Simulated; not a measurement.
# Ir2S4Nb2, a composed functional: a self-consistent calculation at fixed positions

Program: an electronic-structure code (development build), plane waves with its own PAW datasets. The cell is a known structure type with other elements put in, at an estimated volume. It was generated, and needn't be a real material.

## Input

Lengths are in Å, energies in eV and positions fractional. Keys for the starting density, mixing and convergence are left out.

```yaml
crystal:
  lattice:
    - [3.09546114, 0.0, 0.0]
    - [-1.54773057, 2.6807497, 0.0]
    - [0.0, 0.0, 15.15708513]
  atoms:
    - { symbol: Ir, position: [0.0, 0.0, 0.0] }
    - { symbol: Ir, position: [0.0, 0.0, 0.5] }
    - { symbol: S, position: [0.3333, 0.6667, 0.152] }
    - { symbol: S, position: [0.6666, 0.3333, 0.652] }
    - { symbol: S, position: [0.3333, 0.6667, 0.348] }
    - { symbol: S, position: [0.6667, 0.3334, 0.848] }
    - { symbol: Nb, position: [0.0, 0.0, 0.25] }
    - { symbol: Nb, position: [0.0, 0.0, 0.75] }
kpoints:
  mp_grid: { grid: [7, 7, 2], shift: [0.0, 0.0, 0.5] }
magnetization:
  spin_polarized: false
scf:
  occupations: { method: fermi_dirac, width: 0.0723 }
  lower_state_search: "off"
hamiltonian:
  pseudopotentials: { kind: paw }
  xc: { exchange: { rpw86: 0.14, rpbe: 0.86 }, correlation: lyp }
basis:
  ecutwfc: 420
```

## Result

- Free energy: -36640.4284 eV per cell, -4580.0536 eV per atom (its zero depends on the PAW datasets)
- Energy extrapolated to zero smearing: -36640.3260 eV per cell
- Valence electrons: 84
- k-points at the start of the run: 28
- Spin: not polarised

Electrons near each atom are the smooth valence density's integral over a sphere (radii in Å: Ir 1.40, S 1.32, Nb 1.40). The spheres may overlap, only waves up to 11 Å⁻¹ are summed, and the values aren't ionic charges.

| Atom | Electrons |
|---|---|
| Ir 1 | 15.52 |
| Ir 2 | 15.52 |
| S 3 | 5.79 |
| S 4 | 5.79 |
| S 5 | 5.79 |
| S 6 | 5.79 |
| Nb 7 | 12.20 |
| Nb 8 | 12.20 |

Long-wave Fourier components of the smooth valence density, as its integral over the cell times exp(-iG·r), in electrons:

| h k l | d, Å | Re | Im |
|---|---|---|---|
| 0 0 2 | 7.579 | 0.87 | 0.00 |
| 0 0 4 | 3.789 | 29.9 | 0.00 |
| 1 0 0 | 2.681 | 25.4 | 0.00 |
| 0 1 0 | 2.681 | 25.4 | 0.00 |
| 1 -1 0 | 2.681 | 25.4 | 0.00 |
| 1 0 1 | 2.640 | -5.88 | 0.00 |
| 1 0 -1 | 2.640 | 5.88 | 0.00 |
| 0 1 1 | 2.640 | 5.88 | 0.00 |
| 0 1 -1 | 2.640 | -5.88 | 0.00 |
| 1 -1 1 | 2.640 | 5.88 | 0.00 |
| 1 -1 -1 | 2.640 | -5.88 | 0.00 |
| 1 0 2 | 2.527 | 6.64 | 0.00 |
| 1 0 -2 | 2.527 | 6.64 | 0.00 |
| 0 1 2 | 2.527 | 6.64 | 0.00 |

This state isn't known to be the ground state.
